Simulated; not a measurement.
# O2Yb2Se, a composed functional: a self-consistent calculation at fixed positions

Program: an electronic-structure code (development build), plane waves with its own PAW datasets. The cell is a known structure type with other elements put in, at an estimated volume. It was generated, and needn't be a real material.

## Input

Lengths are in Å, energies in eV and positions fractional. Keys for the starting density, mixing and convergence are left out.

```yaml
crystal:
  lattice:
    - [3.725502, 0.0, 0.0]
    - [-1.862751, 3.226381, 0.0]
    - [0.0, 0.0, 6.621157]
  atoms:
    - { symbol: O, position: [0.3333, 0.6667, 0.62] }
    - { symbol: O, position: [0.6667, 0.3333, 0.38] }
    - { symbol: Yb, position: [0.3333, 0.6667, 0.29], spin: 1.0 }
    - { symbol: Yb, position: [0.6667, 0.3333, 0.71], spin: -1.0 }
    - { symbol: Se, position: [0.0, 0.0, 0.0] }
kpoints:
  mp_grid: { grid: [6, 6, 3], shift: [0, 0, 0] }
magnetization:
  spin_polarized: true
scf:
  occupations: { method: fermi_dirac, width: 0.0117 }
hamiltonian:
  pseudopotentials: { kind: paw }
  xc: { exchange: pbesol, correlation: pbesol, exx: { coeff: 0.175 } }
basis:
  ecutwfc: 420
```

## Result

- Free energy: -33961.9519 eV per cell, -6792.3904 eV per atom (its zero depends on the PAW datasets)
- Energy extrapolated to zero smearing: -33961.9519 eV per cell
- Valence electrons: 76
- k-points at the start of the run: 34
- Spin: collinear
- Total spin moment of the cell: about 0.0 μB

Electrons near each atom are the smooth valence density's integral over a sphere (radii in Å: O 0.95, Yb 1.40, Se 1.40). The spheres may overlap, only waves up to 11 Å⁻¹ are summed, and the values aren't ionic charges. The spin moments are the program's own, from other spheres that don't overlap.

| Atom | Electrons | Spin moment, μB |
|---|---|---|
| O 1 | 5.77 | 0.00 |
| O 2 | 5.77 | 0.00 |
| Yb 3 | 22.07 | 0.96 |
| Yb 4 | 22.07 | -0.96 |
| Se 5 | 15.29 | 0.00 |

Long-wave Fourier components of the smooth valence density, as the integral over the cell of the density times exp(-iG·r), in electrons:

| h k l | d, Å | Re | Im |
|---|---|---|---|
| 0 0 1 | 6.621 | -4.38 | 0.00 |
| 0 0 2 | 3.311 | -17.8 | 0.00 |
| 0 1 0 | 3.226 | -10.3 | 0.00 |
| 1 0 0 | 3.226 | -10.3 | 0.00 |
| 1 -1 0 | 3.226 | -10.4 | 0.00 |
| 0 1 1 | 2.900 | 39.4 | 0.00 |
| 0 1 -1 | 2.900 | -3.44 | 0.00 |
| 1 0 1 | 2.900 | -3.44 | 0.00 |
| 1 0 -1 | 2.900 | 39.4 | 0.00 |
| 1 -1 1 | 2.900 | 39.4 | 0.00 |
| 1 -1 -1 | 2.900 | -3.43 | 0.00 |
| 0 1 2 | 2.311 | 15.5 | 0.00 |
| 0 1 -2 | 2.311 | 25.5 | 0.00 |
| 1 0 2 | 2.311 | 25.5 | 0.00 |

This state isn't known to be the ground state.
